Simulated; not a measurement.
# Zn2Te2N4H8, LDA: a self-consistent calculation at fixed positions

Program: an electronic-structure code (development build), plane waves with its own PAW datasets. The cell comes from a database entry, at a slightly scaled volume.

## Input

Lengths are in Å, energies in eV and positions fractional. Keys for the starting density, mixing and convergence are left out.

```yaml
crystal:
  lattice:
    - [4.282021, 0.0, 0.0]
    - [0.0, 7.003542, 0.0]
    - [-1.149448, 0.0, 7.316839]
  atoms:
    - { symbol: Zn, position: [0.7668, 0.9555, 0.5505] }
    - { symbol: Zn, position: [0.2332, 0.4555, 0.4495] }
    - { symbol: Te, position: [0.78305, 0.3284, 0.62736] }
    - { symbol: Te, position: [0.21695, 0.8284, 0.37264] }
    - { symbol: "N", position: [0.831, 0.836, 0.8168] }
    - { symbol: "N", position: [0.169, 0.336, 0.1832] }
    - { symbol: H, position: [0.812, 0.689093, 0.805491] }
    - { symbol: H, position: [0.188, 0.189093, 0.194509] }
    - { symbol: H, position: [0.057964, 0.866337, 0.880531] }
    - { symbol: H, position: [0.942036, 0.366337, 0.119469] }
    - { symbol: "N", position: [0.606, 0.904, 0.9323] }
    - { symbol: "N", position: [0.394, 0.404, 0.0677] }
    - { symbol: H, position: [0.602, 0.0404, 0.9186] }
    - { symbol: H, position: [0.398, 0.5404, 0.0814] }
    - { symbol: H, position: [0.7532, 0.8815, 0.0581] }
    - { symbol: H, position: [0.2468, 0.3815, 0.9419] }
kpoints:
  mp_grid: { grid: [4, 3, 3], shift: [0.0, 0.0, 0.0] }
magnetization:
  spin_polarized: false
scf:
  occupations: { method: cold, width: 0.2931 }
  lower_state_search: "off"
hamiltonian:
  pseudopotentials: { kind: paw }
  xc: lda
basis:
  ecutwfc: 420
```

## Result

- Free energy: -21769.8921 eV per cell, -1360.6183 eV per atom (its zero depends on the PAW datasets)
- Energy extrapolated to zero smearing: -21769.8921 eV per cell
- Valence electrons: 84
- k-points at the start of the run: 14
- Spin: not polarised

Electrons near each atom are the smooth valence density's integral over a sphere (radii in Å: Zn 1.40, Te 1.40, N 1.02, H 0.66). The spheres may overlap, only waves up to 11 Å⁻¹ are summed, and the values aren't ionic charges.

| Atom | Electrons |
|---|---|
| Zn 1 | 11.29 |
| Zn 2 | 11.29 |
| Te 3 | 14.19 |
| Te 4 | 14.19 |
| N 5 | 5.43 |
| N 6 | 5.43 |
| H 7 | 0.91 |
| H 8 | 0.91 |
| H 9 | 0.92 |
| H 10 | 0.92 |
| N 11 | 5.44 |
| N 12 | 5.44 |
| H 13 | 1.07 |
| H 14 | 1.07 |
| H 15 | 0.90 |
| H 16 | 0.90 |

Long-wave Fourier components of the smooth valence density, as its integral over the cell times exp(-iG·r), in electrons:

| h k l | d, Å | Re | Im |
|---|---|---|---|
| 0 0 1 | 7.317 | -24.0 | 0.00 |
| 0 1 1 | 5.059 | 4.26 | 4.90 |
| 0 1 -1 | 5.059 | -4.26 | -4.90 |
| 1 0 0 | 4.230 | 5.19 | 0.00 |
| 1 0 -1 | 3.936 | 21.8 | 0.00 |
| 0 0 2 | 3.658 | 15.0 | 0.00 |
| 1 1 0 | 3.621 | 4.11 | 15.7 |
| 1 -1 0 | 3.621 | -4.11 | 15.7 |
| 0 2 0 | 3.502 | 2.88 | 42.2 |
| 1 0 1 | 3.438 | -37.4 | 0.00 |
| 1 1 -1 | 3.432 | -13.1 | -2.45 |
| 1 -1 -1 | 3.432 | 13.1 | -2.45 |
| 0 1 2 | 3.243 | -23.2 | 7.51 |
| 0 1 -2 | 3.243 | 23.2 | -7.51 |

This state isn't known to be the ground state.
